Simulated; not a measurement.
# Sc2Fe2O6, PBE +U: a self-consistent calculation at fixed positions

Program: an electronic-structure code (development build), plane waves with its own PAW datasets. The cell is strained, with displaced atoms. It was generated, and needn't be a real material.

## Input

Lengths are in Å, energies in eV and positions fractional. Keys for the starting density, mixing and convergence are left out.

```yaml
crystal:
  lattice:
    - [2.628724, 4.593756, 0.002495]
    - [-2.653833, 4.608252, -0.010531]
    - [0.020014, -3.07148, 4.732414]
  atoms:
    - { symbol: Sc, position: [0.227754, 0.226554, 0.646486] }
    - { symbol: Sc, position: [0.70305, 0.741658, 0.127421] }
    - { symbol: Fe, position: [0.944689, 0.019785, 0.94212] }
    - { symbol: Fe, position: [0.485639, 0.468282, 0.464408] }
    - { symbol: O, position: [0.132325, 0.38616, 0.344983] }
    - { symbol: O, position: [0.818198, 0.084915, 0.328479] }
    - { symbol: O, position: [0.386673, 0.80072, 0.352649] }
    - { symbol: O, position: [0.307168, 0.858961, 0.807462] }
    - { symbol: O, position: [0.860509, 0.595773, 0.810636] }
    - { symbol: O, position: [0.601947, 0.302606, 0.834957] }
kpoints:
  mp_grid: { grid: [4, 4, 4], shift: [0.5, 0.0, 0.5] }
magnetization:
  spin_polarized: true
scf:
  occupations: { method: fermi_dirac }
hamiltonian:
  pseudopotentials: { kind: paw }
  xc: pbe
  hubbard:
    projectors: all-electron-ortho-atomic
    sites: [{ species: Fe, l: d, u_eff: 3.24 }]
basis:
  ecutwfc: 420
```

## Result

- Free energy: -16641.0696 eV per cell, -1664.1070 eV per atom (its zero depends on the PAW datasets)
- Energy extrapolated to zero smearing: -16641.0693 eV per cell
- Valence electrons: 90
- k-points at the start of the run: 32
- Spin: collinear
- Total spin moment of the cell: about 0.0 μB

Electrons near each atom are the smooth valence density's integral over a sphere (radii in Å: Sc 1.40, Fe 1.40, O 0.95). The spheres may overlap, only waves up to 11 Å⁻¹ are summed, and the values aren't ionic charges. The spin moments are the program's own, from other spheres that don't overlap.

| Atom | Electrons | Spin moment, μB |
|---|---|---|
| Sc 1 | 10.20 | -0.01 |
| Sc 2 | 10.26 | 0.01 |
| Fe 3 | 15.66 | -3.47 |
| Fe 4 | 15.81 | 3.66 |
| O 5 | 5.72 | 0.07 |
| O 6 | 5.74 | 0.04 |
| O 7 | 5.67 | 0.15 |
| O 8 | 5.68 | -0.09 |
| O 9 | 5.71 | -0.04 |
| O 10 | 5.84 | -0.15 |

Long-wave Fourier components of the smooth valence density, as the integral over the cell of the density times exp(-iG·r), in electrons:

| h k l | d, Å | Re | Im |
|---|---|---|---|
| 0 0 1 | 4.730 | -2.03 | 3.59 |
| 1 1 -1 | 4.379 | -1.95 | -2.37 |
| 0 1 0 | 4.362 | 0.42 | -3.09 |
| 1 0 0 | 4.355 | -2.93 | 2.71 |
| 0 1 -1 | 3.864 | 12.6 | 6.95 |
| 1 1 0 | 3.857 | 12.9 | -2.53 |
| 1 0 -1 | 3.836 | 13.1 | 12.3 |
| 1 1 -2 | 2.812 | 21.8 | -17.8 |
| 1 0 1 | 2.807 | 20.7 | 19.4 |
| 0 1 1 | 2.800 | 23.7 | 12.2 |
| 1 2 -1 | 2.659 | 20.2 | -6.40 |
| 2 1 -1 | 2.646 | 19.3 | -1.41 |
| 1 -1 0 | 2.641 | 21.0 | 5.89 |
| 0 1 -2 | 2.420 | -3.72 | -3.84 |

This state isn't known to be the ground state.
